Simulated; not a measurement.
# SbO4, r2SCAN: a self-consistent calculation at fixed positions

Program: an electronic-structure code (development build), plane waves with its own PAW datasets. The system is an isolated atom, molecule or cluster in a periodic box.

## Input

Lengths are in Å, energies in eV and positions fractional. Keys for the starting density, mixing and convergence are left out.

```yaml
crystal:
  lattice:
    - [10.212773, 0.0, 0.0]
    - [0.0, 10.212773, 0.0]
    - [0.0, 0.0, 10.212773]
  atoms:
    - { symbol: Sb, position: [0.5, 0.5, 0.5], spin: 1.0 }
    - { symbol: O, position: [0.596087418, 0.596087418, 0.596087418] }
    - { symbol: O, position: [0.596087418, 0.403912582, 0.403912582] }
    - { symbol: O, position: [0.403912582, 0.596087418, 0.403912582] }
    - { symbol: O, position: [0.403912582, 0.403912582, 0.596087418] }
kpoints:
  mp_grid: { grid: [1, 1, 1], shift: [0.0, 0.0, 0.0] }
magnetization:
  spin_polarized: true
scf:
  occupations: { method: fermi_dirac }
hamiltonian:
  pseudopotentials: { kind: paw }
  xc: r2scan
basis:
  ecutwfc: 500
```

## Result

- Free energy: -8757.5842 eV per cell, -1751.5168 eV per atom (its zero depends on the PAW datasets)
- Energy extrapolated to zero smearing: -8757.5765 eV per cell
- Valence electrons: 39
- k-points at the start of the run: 1 (the crystal's symmetry wasn't imposed)
- Spin: collinear
- Total spin moment of the cell: about 3.0 μB

Electrons near each atom are the smooth valence density's integral over a sphere (radii in Å: Sb 1.40, O 0.95). The spheres may overlap, only waves up to 11 Å⁻¹ are summed, and the values aren't ionic charges. The spin moments are the program's own, from other spheres that don't overlap.

| Atom | Electrons | Spin moment, μB |
|---|---|---|
| Sb 1 | 16.02 | 0.02 |
| O 2 | 5.65 | 0.61 |
| O 3 | 5.69 | 0.52 |
| O 4 | 5.65 | 0.61 |
| O 5 | 5.65 | 0.61 |

Long-wave Fourier components of the smooth valence density, as its integral over the cell times exp(-iG·r), in electrons:

| h k l | d, Å | Re | Im |
|---|---|---|---|
| 0 0 1 | 10.213 | -33.2 | -0.07 |
| 0 1 0 | 10.213 | -33.2 | -0.08 |
| 1 0 0 | 10.213 | -33.2 | 0.07 |
| 0 1 1 | 7.221 | 28.6 | 0.11 |
| 0 1 -1 | 7.221 | 28.5 | 0.00 |
| 1 0 1 | 7.221 | 28.5 | 0.00 |
| 1 0 -1 | 7.221 | 28.6 | -0.11 |
| 1 1 0 | 7.221 | 28.5 | 0.00 |
| 1 -1 0 | 7.221 | 28.6 | -0.11 |
| 1 1 1 | 5.896 | -24.7 | -4.27 |
| 1 1 -1 | 5.896 | -24.7 | 4.27 |
| 1 -1 1 | 5.896 | -24.7 | 4.27 |
| 1 -1 -1 | 5.896 | -24.9 | -4.15 |
| 0 0 2 | 5.106 | 19.4 | 0.13 |

This state isn't known to be the ground state.
